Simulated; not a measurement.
# Cd2Ca2Pb2, r2SCAN: a self-consistent calculation at fixed positions

Program: an electronic-structure code (development build), plane waves with its own PAW datasets. The cell is a known structure type with other elements put in, then strained and with its atoms displaced. It was generated, and needn't be a real material.

## Input

Lengths are in Å, energies in eV and positions fractional. Keys for the starting density, mixing and convergence are left out.

```yaml
crystal:
  lattice:
    - [4.875371, -0.110186, -0.054851]
    - [-2.533109, 4.438549, 0.072564]
    - [-0.082315, 0.078219, 7.185985]
  atoms:
    - { symbol: Cd, position: [0.313408, 0.665327, 0.249058] }
    - { symbol: Cd, position: [0.66506, 0.33185, 0.745611] }
    - { symbol: Ca, position: [0.985762, 0.006674, 0.0013] }
    - { symbol: Ca, position: [0.008183, 0.009847, 0.502513] }
    - { symbol: Pb, position: [0.321644, 0.641734, 0.75378] }
    - { symbol: Pb, position: [0.659586, 0.33416, 0.260259] }
kpoints:
  mp_grid: { grid: [4, 4, 3], shift: [0.5, 0.5, 0.5] }
magnetization:
  spin_polarized: false
scf:
  occupations: { method: gaussian, width: 0.011 }
  lower_state_search: "off"
hamiltonian:
  pseudopotentials: { kind: paw }
  xc: r2scan
basis:
  ecutwfc: 500
```

## Result

- Free energy: -44023.7362 eV per cell, -7337.2894 eV per atom (its zero depends on the PAW datasets)
- Energy extrapolated to zero smearing: -44023.7362 eV per cell
- Valence electrons: 88
- k-points at the start of the run: 24
- Spin: not polarised

Electrons near each atom are the smooth valence density's integral over a sphere (radii in Å: Cd 1.40, Ca 1.40, Pb 1.40). The spheres may overlap, only waves up to 11 Å⁻¹ are summed, and the values aren't ionic charges.

| Atom | Electrons |
|---|---|
| Cd 1 | 18.82 |
| Cd 2 | 18.82 |
| Ca 3 | 8.43 |
| Ca 4 | 8.43 |
| Pb 5 | 12.23 |
| Pb 6 | 12.22 |

Long-wave Fourier components of the smooth valence density, as the integral over the cell of the density times exp(-iG·r), in electrons:

| h k l | d, Å | Re | Im |
|---|---|---|---|
| 0 0 1 | 7.184 | -0.90 | 0.08 |
| 0 1 0 | 4.380 | -13.6 | -1.79 |
| 1 -1 0 | 4.339 | -12.6 | 0.13 |
| 1 0 0 | 4.180 | -10.2 | -1.29 |
| 0 1 1 | 3.774 | 11.7 | 0.41 |
| 1 -1 -1 | 3.764 | -8.68 | 0.16 |
| 0 1 -1 | 3.706 | -11.1 | 2.12 |
| 1 -1 1 | 3.666 | 9.26 | 3.75 |
| 1 0 -1 | 3.627 | 11.5 | 0.64 |
| 1 0 1 | 3.598 | -10.8 | -1.07 |
| 0 0 2 | 3.592 | -34.8 | 0.25 |
| 1 -1 -2 | 2.808 | 30.6 | 1.76 |
| 0 1 2 | 2.805 | 31.2 | -0.38 |
| 0 1 -2 | 2.750 | 30.5 | 0.57 |

This state isn't known to be the ground state.
